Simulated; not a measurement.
# Se7Ga2Ta3Na, a composed functional: a self-consistent calculation at fixed positions

Program: an electronic-structure code (development build), plane waves with its own PAW datasets. The cell is a crystal's, with a point defect. It was generated, and needn't be a real material.

## Input

Lengths are in Å, energies in eV and positions fractional. Keys for the starting density, mixing and convergence are left out.

```yaml
crystal:
  lattice:
    - [8.027312, 0.014485, -0.037249]
    - [-4.001112, 6.864583, 0.006917]
    - [-0.030021, -0.010895, 6.434418]
  atoms:
    - { symbol: Se, position: [0.665558, 0.339024, 0.22698] }
    - { symbol: Se, position: [0.648533, 0.817963, 0.23756] }
    - { symbol: Se, position: [0.177854, 0.823954, 0.239038] }
    - { symbol: Se, position: [0.175591, 0.356523, 0.231295] }
    - { symbol: Se, position: [0.83549, 0.665886, 0.754212] }
    - { symbol: Se, position: [0.829855, 0.168621, 0.763202] }
    - { symbol: Se, position: [0.350249, 0.16137, 0.752244] }
    - { symbol: Ga, position: [0.33264, 0.662827, 0.39836] }
    - { symbol: Ga, position: [0.681607, 0.332851, 0.629755] }
    - { symbol: Ta, position: [0.494852, 0.009961, 0.002442] }
    - { symbol: Ta, position: [0.991357, 0.508311, 0.008142] }
    - { symbol: Ta, position: [0.506055, 0.50157, 0.013435] }
    - { symbol: Na, position: [0.015033, 0.004454, 0.484392] }
kpoints:
  mp_grid: { grid: [3, 3, 3], shift: [0.5, 0.5, 0.0] }
magnetization:
  spin_polarized: false
scf:
  occupations: { method: fermi_dirac }
  lower_state_search: "off"
hamiltonian:
  pseudopotentials: { kind: paw }
  xc: { exchange: rpw86, correlation: lda }
total_charge: 1
basis:
  ecutwfc: 420
```

## Result

- Free energy: -78271.0579 eV per cell, -6020.8506 eV per atom (its zero depends on the PAW datasets)
- Energy extrapolated to zero smearing: -78270.8662 eV per cell
- Valence electrons: 185
- k-points at the start of the run: 14
- Spin: not polarised

Electrons near each atom are the smooth valence density's integral over a sphere (radii in Å: Se 1.40, Ga 1.40, Ta 1.40, Na 1.40). The spheres may overlap, only waves up to 11 Å⁻¹ are summed, and the values aren't ionic charges.

| Atom | Electrons |
|---|---|
| Se 1 | 15.15 |
| Se 2 | 15.10 |
| Se 3 | 15.13 |
| Se 4 | 15.13 |
| Se 5 | 15.04 |
| Se 6 | 15.06 |
| Se 7 | 15.10 |
| Ga 8 | 12.08 |
| Ga 9 | 12.20 |
| Ta 10 | 10.88 |
| Ta 11 | 10.88 |
| Ta 12 | 10.87 |
| Na 13 | 8.26 |

Long-wave Fourier components of the smooth valence density, as its integral over the cell times exp(-iG·r), in electrons:

| h k l | d, Å | Re | Im |
|---|---|---|---|
| 1 0 0 | 6.942 | -10.9 | 12.1 |
| 1 -1 0 | 6.920 | -12.9 | -14.8 |
| 0 1 0 | 6.872 | -11.6 | -10.4 |
| 0 0 1 | 6.434 | 14.5 | -15.1 |
| 1 0 -1 | 4.742 | 17.7 | -4.30 |
| 1 -1 -1 | 4.727 | -35.3 | -7.20 |
| 0 1 -1 | 4.705 | -35.8 | -13.3 |
| 1 -1 1 | 4.697 | 17.3 | 1.25 |
| 1 0 1 | 4.696 | -36.4 | 11.4 |
| 0 1 1 | 4.689 | 17.0 | 7.71 |
| 2 -1 0 | 4.013 | 7.15 | 0.89 |
| 1 1 0 | 3.985 | 7.11 | -1.17 |
| 1 -2 0 | 3.973 | 6.92 | -4.69 |
| 2 0 0 | 3.471 | -21.3 | -8.44 |

This state isn't known to be the ground state.
